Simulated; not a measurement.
# ReK2Br6, r2SCAN: a self-consistent calculation at fixed positions

Program: an electronic-structure code (development build), plane waves with its own PAW datasets. The cell is a known structure type with other elements put in, at an estimated volume. It was generated, and needn't be a real material.

## Input

Lengths are in Å, energies in eV and positions fractional. Keys for the starting density, mixing and convergence are left out.

```yaml
crystal:
  lattice:
    - [0.0, 5.074881, 5.074881]
    - [5.074881, 0.0, 5.074881]
    - [5.074881, 5.074881, 0.0]
  atoms:
    - { symbol: Re, position: [0.0, 0.0, 0.0] }
    - { symbol: K, position: [0.25, 0.25, 0.25] }
    - { symbol: K, position: [0.75, 0.75, 0.75] }
    - { symbol: Br, position: [0.76, 0.24, 0.24] }
    - { symbol: Br, position: [0.24, 0.76, 0.24] }
    - { symbol: Br, position: [0.24, 0.76, 0.76] }
    - { symbol: Br, position: [0.76, 0.24, 0.76] }
    - { symbol: Br, position: [0.24, 0.24, 0.76] }
    - { symbol: Br, position: [0.76, 0.76, 0.24] }
kpoints:
  mp_grid: { grid: [3, 3, 3], shift: [0.0, 0.0, 0.0] }
magnetization:
  spin_polarized: false
scf:
  occupations: { method: fermi_dirac }
  lower_state_search: "off"
hamiltonian:
  pseudopotentials: { kind: paw }
  xc: r2scan
basis:
  ecutwfc: 500
```

## Result

- Free energy: -30732.3314 eV per cell, -3414.7035 eV per atom (its zero depends on the PAW datasets)
- Energy extrapolated to zero smearing: -30732.2072 eV per cell
- Valence electrons: 75
- k-points at the start of the run: 4
- Spin: not polarised

Electrons near each atom are the smooth valence density's integral over a sphere (radii in Å: Re 1.40, K 1.40, Br 1.40). The spheres may overlap, only waves up to 11 Å⁻¹ are summed, and the values aren't ionic charges.

| Atom | Electrons |
|---|---|
| Re 1 | 13.77 |
| K 2 | 7.79 |
| K 3 | 7.79 |
| Br 4 | 6.19 |
| Br 5 | 6.19 |
| Br 6 | 6.19 |
| Br 7 | 6.19 |
| Br 8 | 6.19 |
| Br 9 | 6.19 |

Long-wave Fourier components of the smooth valence density, as its integral over the cell times exp(-iG·r), in electrons:

| h k l | d, Å | Re | Im |
|---|---|---|---|
| 0 0 1 | 5.860 | 14.6 | 0.00 |
| 0 1 0 | 5.860 | 14.6 | 0.00 |
| 1 0 0 | 5.860 | 14.6 | 0.00 |
| 1 1 1 | 5.860 | 14.6 | 0.00 |
| 0 1 1 | 5.075 | 8.27 | 0.00 |
| 1 0 1 | 5.075 | 8.27 | 0.00 |
| 1 1 0 | 5.075 | 8.27 | 0.00 |
| 1 2 1 | 3.588 | 13.6 | 0.00 |
| 2 1 1 | 3.588 | 13.6 | 0.00 |
| 0 1 -1 | 3.588 | 13.6 | 0.00 |
| 1 0 -1 | 3.588 | 13.6 | 0.00 |
| 1 1 2 | 3.588 | 13.6 | 0.00 |
| 1 -1 0 | 3.588 | 13.6 | 0.00 |
| 0 1 2 | 3.060 | 7.98 | 0.00 |

This state isn't known to be the ground state.
